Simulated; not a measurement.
# Zn4Tb2, PBE: a self-consistent calculation at fixed positions

Program: an electronic-structure code (development build), plane waves with its own PAW datasets. The cell is strained, with displaced atoms. It was generated, and needn't be a real material.

## Input

Lengths are in Å, energies in eV and positions fractional. Keys for the starting density, mixing and convergence are left out.

```yaml
crystal:
  lattice:
    - [-2.329762, 3.599888, 3.672342]
    - [4.574812, -0.150247, 0.091139]
    - [2.090963, 3.477934, -3.698939]
  atoms:
    - { symbol: Zn, position: [0.186752, 0.104483, 0.893444] }
    - { symbol: Zn, position: [0.570446, 0.110081, 0.310432] }
    - { symbol: Zn, position: [0.785642, 0.839216, 0.171808] }
    - { symbol: Zn, position: [0.325852, 0.819496, 0.68692] }
    - { symbol: Tb, position: [0.817437, 0.574971, 0.72609] }
    - { symbol: Tb, position: [0.183955, 0.421911, 0.349743] }
kpoints:
  mp_grid: { grid: [4, 5, 4], shift: [0.0, 0.5, 0.5] }
magnetization:
  spin_polarized: false
scf:
  occupations: { method: fermi_dirac }
  lower_state_search: "off"
hamiltonian:
  pseudopotentials: { kind: paw }
  xc: pbe
basis:
  ecutwfc: 420
```

## Result

- Free energy: -33154.7485 eV per cell, -5525.7914 eV per atom (its zero depends on the PAW datasets)
- Energy extrapolated to zero smearing: -33153.9424 eV per cell
- Valence electrons: 86
- k-points at the start of the run: 40
- Spin: not polarised

Electrons near each atom are the smooth valence density's integral over a sphere (radii in Å: Zn 1.40, Tb 1.40). The spheres may overlap, only waves up to 11 Å⁻¹ are summed, and the values aren't ionic charges.

| Atom | Electrons |
|---|---|
| Zn 1 | 11.39 |
| Zn 2 | 11.37 |
| Zn 3 | 11.32 |
| Zn 4 | 11.48 |
| Tb 5 | 16.92 |
| Tb 6 | 16.93 |

Long-wave Fourier components of the smooth valence density, as the integral over the cell of the density times exp(-iG·r), in electrons:

| h k l | d, Å | Re | Im |
|---|---|---|---|
| 0 0 1 | 5.144 | -6.30 | 0.00 |
| 1 0 0 | 5.115 | 4.84 | -4.36 |
| 0 1 0 | 3.965 | -0.38 | 4.68 |
| 1 -1 0 | 3.955 | 0.24 | -3.61 |
| 1 -1 -1 | 3.825 | -10.6 | -4.26 |
| 1 0 -1 | 3.729 | 1.79 | -0.79 |
| 0 1 1 | 3.723 | -1.30 | -4.11 |
| 1 0 1 | 3.533 | 7.55 | 9.85 |
| 0 1 -1 | 2.766 | 21.9 | 4.96 |
| 1 -1 1 | 2.721 | 36.3 | -8.56 |
| 1 1 0 | 2.675 | -22.6 | -1.21 |
| 2 -1 0 | 2.666 | 29.5 | 4.92 |
| 2 -1 -1 | 2.663 | -23.5 | -4.23 |
| 1 -1 -2 | 2.596 | 13.1 | 4.12 |

This state isn't known to be the ground state. Spin polarisation was switched off, and a magnetic state may lie much lower.
